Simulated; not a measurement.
# F6Ru2, r2SCAN: a self-consistent calculation at fixed positions

Program: an electronic-structure code (development build), plane waves with its own PAW datasets. The cell is a known structure type with other elements put in, at an estimated volume. It was generated, and needn't be a real material.

## Input

Lengths are in Å, energies in eV and positions fractional. Keys for the starting density, mixing and convergence are left out.

```yaml
crystal:
  lattice:
    - [2.22716138, -1.62258627, -4.06635572]
    - [0.0, 2.75554548, -4.06635572]
    - [3.1896644, 1.62258627, 4.06635572]
  atoms:
    - { symbol: F, position: [0.917, 0.583, 0.75] }
    - { symbol: F, position: [0.25, 0.917, 0.75] }
    - { symbol: F, position: [0.583, 0.25, 0.75] }
    - { symbol: F, position: [0.083, 0.417, 0.25] }
    - { symbol: F, position: [0.75, 0.083, 0.25] }
    - { symbol: F, position: [0.417, 0.75, 0.25] }
    - { symbol: Ru, position: [0.0, 0.0, 0.0] }
    - { symbol: Ru, position: [0.5, 0.5, 0.5] }
kpoints:
  mp_grid: { grid: [5, 5, 4], shift: [0.5, 0.5, 0.5] }
magnetization:
  spin_polarized: false
scf:
  occupations: { method: cold, width: 0.0758 }
  lower_state_search: "off"
hamiltonian:
  pseudopotentials: { kind: paw }
  xc: r2scan
basis:
  ecutwfc: 500
```

## Result

- Free energy: -16636.9171 eV per cell, -2079.6146 eV per atom (its zero depends on the PAW datasets)
- Energy extrapolated to zero smearing: -16636.9149 eV per cell
- Valence electrons: 74
- k-points at the start of the run: 30
- Spin: not polarised

Electrons near each atom are the smooth valence density's integral over a sphere (radii in Å: F 0.96, Ru 1.40). The spheres may overlap, only waves up to 11 Å⁻¹ are summed, and the values aren't ionic charges.

| Atom | Electrons |
|---|---|
| F 1 | 6.74 |
| F 2 | 6.74 |
| F 3 | 6.74 |
| F 4 | 6.74 |
| F 5 | 6.74 |
| F 6 | 6.74 |
| Ru 7 | 15.28 |
| Ru 8 | 15.28 |

Long-wave Fourier components of the smooth valence density, as its integral over the cell times exp(-iG·r), in electrons:

| h k l | d, Å | Re | Im |
|---|---|---|---|
| 0 1 -1 | 3.624 | 21.7 | 0.00 |
| 1 0 -1 | 3.624 | 21.7 | 0.00 |
| 1 1 0 | 3.624 | 21.7 | 0.00 |
| 1 1 -2 | 2.685 | 17.2 | 0.00 |
| 0 1 1 | 2.685 | 17.2 | 0.00 |
| 1 0 1 | 2.685 | 17.2 | 0.00 |
| 1 2 -1 | 2.456 | 1.17 | 0.00 |
| 1 -1 0 | 2.456 | 1.17 | 0.00 |
| 2 1 -1 | 2.456 | 1.17 | 0.00 |
| 0 0 2 | 2.308 | -12.9 | 0.00 |
| 1 2 -2 | 2.168 | -22.3 | 0.00 |
| 1 -1 1 | 2.168 | 22.3 | 0.00 |
| 1 2 0 | 2.168 | 22.3 | 0.00 |
| 2 1 0 | 2.168 | -22.3 | 0.00 |

This state isn't known to be the ground state.
